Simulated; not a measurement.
# EuAl2, a composed functional: a self-consistent calculation at fixed positions

Program: an electronic-structure code (development build), plane waves with its own PAW datasets. The cell is a known structure type with other elements put in, at an estimated volume. It was generated, and needn't be a real material.

## Input

Lengths are in Å, energies in eV and positions fractional. Keys for the starting density, mixing and convergence are left out.

```yaml
crystal:
  lattice:
    - [0.0, 3.349773, 3.349773]
    - [3.349773, 0.0, 3.349773]
    - [3.349773, 3.349773, 0.0]
  atoms:
    - { symbol: Eu, position: [0.0, 0.0, 0.0] }
    - { symbol: Al, position: [0.25, 0.25, 0.25] }
    - { symbol: Al, position: [0.75, 0.75, 0.75] }
kpoints:
  mp_grid: { grid: [3, 3, 3], shift: [0, 0, 0] }
magnetization:
  spin_polarized: false
scf:
  occupations: { method: fermi_dirac }
hamiltonian:
  pseudopotentials: { kind: paw }
  xc:
    exchange: pbe
    correlation: pbe
    exx: [{ coeff: 0.243, omega: 0.632 }, { coeff: 0.031 }]
basis:
  ecutwfc: 420
```

## Result

The hybrid ran on the mesh above. Its free energy and density were then corrected to a 5×5×5 mesh, by adding the change that a PBE run showed between the two meshes.

- Free energy: -9835.1528 eV per cell, -3278.3843 eV per atom (its zero depends on the PAW datasets)
- Valence electrons: 23
- Spin: not polarised

Electrons near each atom are the smooth valence density's integral over a sphere (radii in Å: Eu 1.40, Al 1.40). The spheres may overlap, only waves up to 11 Å⁻¹ are summed, and the values aren't ionic charges.

| Atom | Electrons |
|---|---|
| Eu 1 | 14.86 |
| Al 2 | 1.97 |
| Al 3 | 1.97 |

Long-wave Fourier components of the smooth valence density, as its integral over the cell times exp(-iG·r), in electrons:

| h k l | d, Å | Re | Im |
|---|---|---|---|
| 0 0 1 | 3.868 | 11.5 | 0.00 |
| 0 1 0 | 3.868 | 11.5 | 0.00 |
| 1 0 0 | 3.868 | 11.5 | 0.00 |
| 1 1 1 | 3.868 | 11.5 | 0.00 |
| 0 1 1 | 3.350 | 9.00 | 0.00 |
| 1 0 1 | 3.350 | 9.00 | 0.00 |
| 1 1 0 | 3.350 | 9.00 | 0.00 |
| 0 1 -1 | 2.369 | 7.43 | 0.00 |
| 1 0 -1 | 2.369 | 7.43 | 0.00 |
| 1 1 2 | 2.369 | 7.45 | 0.00 |
| 1 2 1 | 2.369 | 7.45 | 0.00 |
| 1 -1 0 | 2.369 | 7.43 | 0.00 |
| 2 1 1 | 2.369 | 7.45 | 0.00 |
| 0 1 2 | 2.020 | 5.87 | 0.00 |

A later search on this cell and these settings reached a lower state, so the state above isn't the ground state.
